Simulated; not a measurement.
# Ti3N3LiF, a composed functional: a self-consistent calculation at fixed positions

Program: an electronic-structure code (development build), plane waves with its own PAW datasets. The cell is a stack of two films. It was generated, and needn't be a real material.

## Input

Lengths are in Å, energies in eV and positions fractional. Keys for the starting density, mixing and convergence are left out.

```yaml
crystal:
  lattice:
    - [2.940631, -0.005553, 0.002939]
    - [1.465506, 2.542194, 0.004935]
    - [0.010466, 0.014253, 10.538296]
  atoms:
    - { symbol: Ti, position: [0.896084, 0.071097, 0.191672], spin: 1.0 }
    - { symbol: Ti, position: [0.254719, 0.397697, 0.437923], spin: 1.0 }
    - { symbol: Ti, position: [0.59662, 0.708172, 0.699733], spin: 1.0 }
    - { symbol: "N", position: [0.240418, 0.374253, 0.066259] }
    - { symbol: "N", position: [0.58501, 0.731186, 0.318387] }
    - { symbol: "N", position: [0.889901, 0.081124, 0.566189] }
    - { symbol: Li, position: [0.799784, 0.134559, 0.946395] }
    - { symbol: F, position: [0.1158, 0.469807, 0.85755] }
kpoints:
  mp_grid: { grid: [7, 7, 2], shift: [0.5, 0.5, 0.5] }
magnetization:
  spin_polarized: true
scf:
  occupations: { method: fermi_dirac, width: 0.0641 }
hamiltonian:
  pseudopotentials: { kind: paw }
  xc: { exchange: r2scan, correlation: pbe }
basis:
  ecutwfc: 500
```

## Result

- Free energy: -9692.6262 eV per cell, -1211.5783 eV per atom (its zero depends on the PAW datasets)
- Energy extrapolated to zero smearing: -9692.6077 eV per cell
- Valence electrons: 61
- k-points at the start of the run: 49
- Spin: collinear
- Total spin moment of the cell: about 0.3 μB

Electrons near each atom are the smooth valence density's integral over a sphere (radii in Å: Ti 1.40, N 1.02, Li 1.40, F 0.96). The spheres may overlap, only waves up to 11 Å⁻¹ are summed, and the values aren't ionic charges. The spin moments are the program's own, from other spheres that don't overlap.

| Atom | Electrons | Spin moment, μB |
|---|---|---|
| Ti 1 | 11.37 | 0.00 |
| Ti 2 | 11.44 | 0.00 |
| Ti 3 | 11.09 | 0.19 |
| N 4 | 4.86 | 0.00 |
| N 5 | 5.08 | 0.00 |
| N 6 | 4.97 | 0.00 |
| Li 7 | 4.00 | 0.00 |
| F 8 | 6.79 | 0.01 |

Long-wave Fourier components of the smooth valence density, as its integral over the cell times exp(-iG·r), in electrons:

| h k l | d, Å | Re | Im |
|---|---|---|---|
| 0 0 1 | 10.538 | -5.02 | -2.32 |
| 0 0 2 | 5.269 | -4.52 | -1.13 |
| 0 0 3 | 3.513 | -3.96 | -3.24 |
| 0 0 4 | 2.635 | -2.53 | 9.61 |
| 1 0 0 | 2.550 | 3.76 | -0.05 |
| 0 1 0 | 2.545 | -4.60 | -3.26 |
| 1 1 0 | 2.542 | -2.81 | 3.52 |
| 1 0 1 | 2.479 | 4.63 | -2.64 |
| 1 0 -1 | 2.479 | 6.24 | 3.60 |
| 0 1 1 | 2.475 | -4.92 | -8.99 |
| 1 1 1 | 2.473 | 5.34 | -3.67 |
| 0 1 -1 | 2.472 | 7.07 | 3.04 |
| 1 1 -1 | 2.469 | -3.68 | 8.03 |
| 1 0 2 | 2.296 | 11.4 | -8.76 |

This state isn't known to be the ground state.
